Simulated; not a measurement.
# C4N4S4Ce2, PBE: a self-consistent calculation at fixed positions

Program: an electronic-structure code (development build), plane waves with its own PAW datasets. The cell is a slab in vacuum. It was generated, and needn't be a real material.

## Input

Lengths are in Å, energies in eV and positions fractional. Keys for the starting density, mixing and convergence are left out.

```yaml
crystal:
  lattice:
    - [6.103528, 0.0, 0.0]
    - [-0.307608, -8.216701, 0.0]
    - [0.0, 0.0, 12.8511]
  atoms:
    - { symbol: C, position: [0.49917, 0.411746, 0.310755] }
    - { symbol: C, position: [0.185694, 0.121231, 0.415771] }
    - { symbol: C, position: [0.991498, 0.619198, 0.293845] }
    - { symbol: C, position: [0.323652, 0.909195, 0.189598] }
    - { symbol: "N", position: [0.507917, 0.468444, 0.399319] }
    - { symbol: "N", position: [0.70894, 0.050305, 0.013901] }
    - { symbol: "N", position: [0.996486, 0.559351, 0.207924] }
    - { symbol: "N", position: [0.146521, 0.95462, 0.156081] }
    - { symbol: S, position: [0.611898, 0.334845, 0.15412] }
    - { symbol: S, position: [0.822552, 0.19984, 0.403591] }
    - { symbol: S, position: [0.237434, 0.676007, 0.021821] }
    - { symbol: S, position: [0.682208, 0.837978, 0.198798] }
    - { symbol: Ce, position: [0.997585, 0.259467, 0.132712] }
    - { symbol: Ce, position: [0.857999, 0.760439, 0.038055] }
kpoints:
  mp_grid: { grid: [3, 3, 1], shift: [0.0, 0.0, 0.0] }
magnetization:
  spin_polarized: false
scf:
  occupations: { method: fermi_dirac }
  lower_state_search: "off"
hamiltonian:
  pseudopotentials: { kind: paw }
  xc: pbe
basis:
  ecutwfc: 420
```

## Result

- Free energy: -19283.4074 eV per cell, -1377.3862 eV per atom (its zero depends on the PAW datasets)
- Energy extrapolated to zero smearing: -19283.1898 eV per cell
- Valence electrons: 84
- k-points at the start of the run: 5
- Spin: not polarised

Electrons near each atom are the smooth valence density's integral over a sphere (radii in Å: C 1.06, N 1.02, S 1.32, Ce 1.40). The spheres may overlap, only waves up to 11 Å⁻¹ are summed, and the values aren't ionic charges.

| Atom | Electrons |
|---|---|
| C 1 | 4.21 |
| C 2 | 2.85 |
| C 3 | 4.24 |
| C 4 | 4.13 |
| N 5 | 5.01 |
| N 6 | 4.28 |
| N 7 | 5.24 |
| N 8 | 5.16 |
| S 9 | 5.17 |
| S 10 | 4.82 |
| S 11 | 5.25 |
| S 12 | 5.11 |
| Ce 13 | 9.22 |
| Ce 14 | 9.46 |

Long-wave Fourier components of the smooth valence density, as its integral over the cell times exp(-iG·r), in electrons:

| h k l | d, Å | Re | Im |
|---|---|---|---|
| 0 0 1 | 12.851 | 24.8 | -50.2 |
| 0 1 0 | 8.217 | -0.75 | 0.66 |
| 0 1 1 | 6.923 | 3.46 | 17.0 |
| 0 1 -1 | 6.923 | 9.45 | 10.2 |
| 0 0 2 | 6.426 | 2.29 | -16.1 |
| 1 0 0 | 6.099 | 12.8 | 9.40 |
| 1 0 1 | 5.510 | 14.4 | -2.31 |
| 1 0 -1 | 5.510 | 6.86 | 12.4 |
| 0 1 2 | 5.062 | 11.0 | -4.34 |
| 0 1 -2 | 5.062 | 0.91 | 9.30 |
| 1 -1 0 | 4.988 | -0.15 | -2.44 |
| 1 1 0 | 4.812 | 5.44 | 3.34 |
| 1 -1 1 | 4.650 | -10.0 | 2.74 |
| 1 -1 -1 | 4.650 | -0.81 | 1.63 |

This state isn't known to be the ground state.
